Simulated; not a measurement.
# SmS2Rb, PBE: a self-consistent calculation at fixed positions

Program: an electronic-structure code (development build), plane waves with its own PAW datasets. The cell is a known structure type with other elements put in, then strained and with its atoms displaced. It was generated, and needn't be a real material.

## Input

Lengths are in Å, energies in eV and positions fractional. Keys for the starting density, mixing and convergence are left out.

```yaml
crystal:
  lattice:
    - [2.047355, 3.566802, -0.016395]
    - [-2.039564, 3.562304, 0.004336]
    - [-0.041698, -2.389501, 7.682734]
  atoms:
    - { symbol: Sm, position: [0.488305, 0.486127, 0.533265] }
    - { symbol: S, position: [0.219157, 0.189001, 0.659088] }
    - { symbol: S, position: [0.779257, 0.782885, 0.298456] }
    - { symbol: Rb, position: [0.004989, 0.026598, 0.981781] }
kpoints:
  mp_grid: { grid: [5, 5, 3], shift: [0.0, 0.5, 0.5] }
magnetization:
  spin_polarized: false
scf:
  occupations: { method: fermi_dirac }
  lower_state_search: "off"
hamiltonian:
  pseudopotentials: { kind: paw }
  xc: pbe
basis:
  ecutwfc: 420
```

## Result

- Free energy: -13317.6908 eV per cell, -3329.4227 eV per atom (its zero depends on the PAW datasets)
- Energy extrapolated to zero smearing: -13317.3072 eV per cell
- Valence electrons: 37
- k-points at the start of the run: 38
- Spin: not polarised

Electrons near each atom are the smooth valence density's integral over a sphere (radii in Å: Sm 1.40, S 1.32, Rb 1.40). The spheres may overlap, only waves up to 11 Å⁻¹ are summed, and the values aren't ionic charges.

| Atom | Electrons |
|---|---|
| Sm 1 | 13.82 |
| S 2 | 5.56 |
| S 3 | 5.25 |
| Rb 4 | 7.47 |

Long-wave Fourier components of the smooth valence density, as its integral over the cell times exp(-iG·r), in electrons:

| h k l | d, Å | Re | Im |
|---|---|---|---|
| 0 0 1 | 7.678 | -10.8 | 3.10 |
| 0 0 2 | 3.839 | 10.2 | -4.40 |
| 1 1 -1 | 3.524 | -4.78 | -5.10 |
| 0 1 0 | 3.505 | -2.92 | -1.55 |
| 1 0 0 | 3.502 | -3.58 | -0.92 |
| 1 1 0 | 3.402 | 8.52 | 0.07 |
| 1 0 -1 | 3.402 | 7.78 | 2.81 |
| 0 1 -1 | 3.379 | 7.41 | 1.75 |
| 1 1 -2 | 3.035 | 16.2 | 2.14 |
| 0 1 1 | 3.027 | 16.9 | -0.35 |
| 1 0 1 | 3.007 | 17.1 | -0.20 |
| 1 0 -2 | 2.826 | -0.55 | -5.64 |
| 1 1 1 | 2.815 | -0.64 | 0.89 |
| 0 1 -2 | 2.799 | -1.05 | -5.83 |

This state isn't known to be the ground state.
